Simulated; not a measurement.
# TbGe2Pd2, a composed functional: a self-consistent calculation at fixed positions

Program: an electronic-structure code (development build), plane waves with its own PAW datasets. The cell is a known structure type with other elements put in, then strained and with its atoms displaced. It was generated, and needn't be a real material.

## Input

Lengths are in Å, energies in eV and positions fractional. Keys for the starting density, mixing and convergence are left out.

```yaml
crystal:
  lattice:
    - [-0.086115, 4.380061, 0.063119]
    - [4.40604, -0.086115, -0.022943]
    - [2.186742, 2.073299, -5.128884]
  atoms:
    - { symbol: Tb, position: [0.029349, 0.003738, 0.015374] }
    - { symbol: Ge, position: [0.356286, 0.353505, 0.286736] }
    - { symbol: Ge, position: [0.651115, 0.638992, 0.735249] }
    - { symbol: Pd, position: [0.769152, 0.247696, 0.477809] }
    - { symbol: Pd, position: [0.243721, 0.767453, 0.506467] }
kpoints:
  mp_grid: { grid: [5, 5, 4], shift: [0.5, 0.0, 0.0] }
magnetization:
  spin_polarized: false
scf:
  occupations: { method: methfessel_paxton, width: 0.025 }
  lower_state_search: "off"
hamiltonian:
  pseudopotentials: { kind: paw }
  xc: { exchange: { rpbe: 0.14, slater: 0.86 }, correlation: lyp }
basis:
  ecutwfc: 420
```

## Result

- Free energy: -31715.9474 eV per cell, -6343.1895 eV per atom (its zero depends on the PAW datasets)
- Energy extrapolated to zero smearing: -31715.9458 eV per cell
- Valence electrons: 83
- k-points at the start of the run: 51
- Spin: not polarised

Electrons near each atom are the smooth valence density's integral over a sphere (radii in Å: Tb 1.40, Ge 1.40, Pd 1.40). The spheres may overlap, only waves up to 11 Å⁻¹ are summed, and the values aren't ionic charges.

| Atom | Electrons |
|---|---|
| Tb 1 | 16.73 |
| Ge 2 | 13.24 |
| Ge 3 | 13.05 |
| Pd 4 | 17.48 |
| Pd 5 | 17.48 |

Long-wave Fourier components of the smooth valence density, as its integral over the cell times exp(-iG·r), in electrons:

| h k l | d, Å | Re | Im |
|---|---|---|---|
| 0 0 1 | 5.147 | -19.0 | -2.76 |
| 1 0 0 | 4.069 | 2.64 | -2.37 |
| 0 1 1 | 4.063 | -5.31 | -1.02 |
| 0 1 0 | 4.035 | 1.81 | -0.74 |
| 1 0 1 | 3.987 | -1.64 | -2.47 |
| 1 -1 0 | 3.166 | 7.79 | -3.06 |
| 1 1 1 | 3.045 | 7.06 | -3.96 |
| 1 0 -1 | 2.738 | 23.3 | 0.12 |
| 1 -1 -1 | 2.731 | 28.1 | -1.64 |
| 0 1 2 | 2.719 | 30.8 | -3.79 |
| 0 1 -1 | 2.694 | 26.9 | 2.18 |
| 1 -1 1 | 2.664 | 28.7 | -1.22 |
| 1 0 2 | 2.664 | 22.3 | -6.39 |
| 1 1 0 | 2.636 | 26.4 | -3.98 |

This state isn't known to be the ground state.
